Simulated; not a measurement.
# PdHgCl5SbCs2, a composed functional: a self-consistent calculation at fixed positions

Program: an electronic-structure code (development build), plane waves with its own PAW datasets. The cell is a crystal's, with a point defect. It was generated, and needn't be a real material.

## Input

Lengths are in Å, energies in eV and positions fractional. Keys for the starting density, mixing and convergence are left out.

```yaml
crystal:
  lattice:
    - [-0.027165, 7.486103, 0.004061]
    - [7.626182, -0.027165, 0.004859]
    - [3.795954, 3.726498, -5.456935]
  atoms:
    - { symbol: Pd, position: [0.985988, 0.002855, 0.985895] }
    - { symbol: Hg, position: [0.49719, 0.500544, 0.989853] }
    - { symbol: Cl, position: [0.325446, 0.320547, 0.386192] }
    - { symbol: Sb, position: [0.745175, 0.702594, 0.558672] }
    - { symbol: Cs, position: [0.768409, 0.229085, 0.508194] }
    - { symbol: Cs, position: [0.2369, 0.706696, 0.534641] }
    - { symbol: Cl, position: [0.238307, 0.22923, 0.007341] }
    - { symbol: Cl, position: [0.197351, 0.785615, 0.026928] }
    - { symbol: Cl, position: [0.800365, 0.780511, 0.005954] }
    - { symbol: Cl, position: [0.77547, 0.227812, 0.938436] }
kpoints:
  mp_grid: { grid: [3, 3, 4], shift: [0.0, 0.0, 0.5] }
magnetization:
  spin_polarized: false
scf:
  occupations: { method: fermi_dirac }
  lower_state_search: "off"
hamiltonian:
  pseudopotentials: { kind: paw }
  xc: { exchange: { slater: 0.73, rpbe: 0.27 }, correlation: pbe }
basis:
  ecutwfc: 420
```

## Result

- Free energy: -42941.1060 eV per cell, -4294.1106 eV per atom (its zero depends on the PAW datasets)
- Energy extrapolated to zero smearing: -42941.0053 eV per cell
- Valence electrons: 106
- k-points at the start of the run: 18
- Spin: not polarised

Electrons near each atom are the smooth valence density's integral over a sphere (radii in Å: Pd 1.40, Hg 1.40, Cl 1.28, Sb 1.40, Cs 1.40). The spheres may overlap, only waves up to 11 Å⁻¹ are summed, and the values aren't ionic charges.

| Atom | Electrons |
|---|---|
| Pd 1 | 17.48 |
| Hg 2 | 18.93 |
| Cl 3 | 6.32 |
| Sb 4 | 13.13 |
| Cs 5 | 6.66 |
| Cs 6 | 6.66 |
| Cl 7 | 6.11 |
| Cl 8 | 6.17 |
| Cl 9 | 6.34 |
| Cl 10 | 6.17 |

Long-wave Fourier components of the smooth valence density, as its integral over the cell times exp(-iG·r), in electrons:

| h k l | d, Å | Re | Im |
|---|---|---|---|
| 0 1 0 | 6.257 | -4.81 | 6.39 |
| 0 1 1 | 6.249 | 2.93 | -6.87 |
| 1 0 0 | 6.178 | 1.77 | 8.59 |
| 1 0 1 | 6.172 | -5.89 | -5.47 |
| 0 0 1 | 5.461 | 26.8 | 5.58 |
| 1 -1 0 | 5.362 | 39.0 | -1.16 |
| 1 1 1 | 5.323 | 38.3 | 5.21 |
| 1 -1 1 | 3.826 | 24.3 | 0.88 |
| 1 -1 -1 | 3.826 | 25.2 | 0.36 |
| 1 1 0 | 3.815 | 24.5 | 4.67 |
| 0 2 1 | 3.813 | 35.3 | 6.18 |
| 1 1 2 | 3.809 | 22.0 | 10.7 |
| 2 0 1 | 3.743 | 33.5 | -0.79 |
| 0 1 -1 | 3.287 | 10.0 | -5.65 |

This state isn't known to be the ground state.
